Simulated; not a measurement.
# O2C4NH9, PBE: a self-consistent calculation at fixed positions

Program: an electronic-structure code (development build), plane waves with its own PAW datasets. The system is an isolated atom, molecule or cluster in a periodic box.

## Input

Lengths are in Å, energies in eV and positions fractional. Keys for the starting density, mixing and convergence are left out.

```yaml
crystal:
  lattice:
    - [13.212356, 0.0, 0.0]
    - [0.0, 13.130121, 0.0]
    - [0.0, 0.0, 10.776595]
  atoms:
    - { symbol: O, position: [0.454300306, 0.529330867, 0.394613377] }
    - { symbol: C, position: [0.370870296, 0.477432952, 0.457719241] }
    - { symbol: C, position: [0.422838468, 0.376228076, 0.482038607] }
    - { symbol: O, position: [0.526628687, 0.381965899, 0.449235717] }
    - { symbol: "N", position: [0.544398234, 0.48452129, 0.426984024] }
    - { symbol: C, position: [0.578959695, 0.539170063, 0.553123151] }
    - { symbol: C, position: [0.609824209, 0.639775585, 0.515101994] }
    - { symbol: H, position: [0.34178339, 0.507675171, 0.549426519] }
    - { symbol: H, position: [0.315299504, 0.459404484, 0.386564549] }
    - { symbol: H, position: [0.387595203, 0.317274256, 0.435533111] }
    - { symbol: H, position: [0.420433768, 0.355876598, 0.579908507] }
    - { symbol: H, position: [0.644601896, 0.486632812, 0.581101197] }
    - { symbol: H, position: [0.533986604, 0.537970465, 0.613435451] }
    - { symbol: H, position: [0.684700496, 0.645017552, 0.47248201] }
    - { symbol: H, position: [0.627678866, 0.682725744, 0.603973377] }
    - { symbol: H, position: [0.560998483, 0.681225544, 0.464336306] }
kpoints:
  mp_grid: { grid: [1, 1, 1], shift: [0.0, 0.0, 0.0] }
magnetization:
  spin_polarized: false
scf:
  occupations: { method: fixed }
  lower_state_search: "off"
hamiltonian:
  pseudopotentials: { kind: paw }
  xc: pbe
basis:
  ecutwfc: 420
```

## Result

- Free energy: -2660.3999 eV per cell, -166.2750 eV per atom (its zero depends on the PAW datasets)
- Valence electrons: 42
- k-points at the start of the run: 1
- Spin: not polarised

Electrons near each atom are the smooth valence density's integral over a sphere (radii in Å: O 0.95, C 1.06, N 1.02, H 0.66). The spheres may overlap, only waves up to 11 Å⁻¹ are summed, and the values aren't ionic charges.

| Atom | Electrons |
|---|---|
| O 1 | 5.95 |
| C 2 | 4.68 |
| C 3 | 4.91 |
| O 4 | 5.97 |
| N 5 | 5.55 |
| C 6 | 4.84 |
| C 7 | 4.81 |
| H 8 | 0.83 |
| H 9 | 0.89 |
| H 10 | 0.96 |
| H 11 | 0.90 |
| H 12 | 0.82 |
| H 13 | 1.20 |
| H 14 | 0.88 |
| H 15 | 0.83 |
| H 16 | 0.99 |

Long-wave Fourier components of the smooth valence density, as its integral over the cell times exp(-iG·r), in electrons:

| h k l | d, Å | Re | Im |
|---|---|---|---|
| 1 0 0 | 13.212 | -34.8 | 0.65 |
| 0 1 0 | 13.130 | -34.1 | -1.86 |
| 0 0 1 | 10.777 | -37.0 | -6.52 |
| 1 1 0 | 9.313 | 22.9 | 2.87 |
| 1 -1 0 | 9.313 | 33.8 | -2.03 |
| 1 0 1 | 8.351 | 27.8 | 5.20 |
| 1 0 -1 | 8.351 | 33.4 | -6.79 |
| 0 1 1 | 8.330 | 27.6 | 7.85 |
| 0 1 -1 | 8.330 | 32.0 | -4.12 |
| 1 1 1 | 7.046 | -15.5 | -8.61 |
| 1 1 -1 | 7.046 | -23.9 | 3.39 |
| 1 -1 1 | 7.046 | -29.1 | -2.66 |
| 1 -1 -1 | 7.046 | -30.3 | 7.13 |
| 2 0 0 | 6.606 | 18.7 | -1.76 |

This state isn't known to be the ground state.
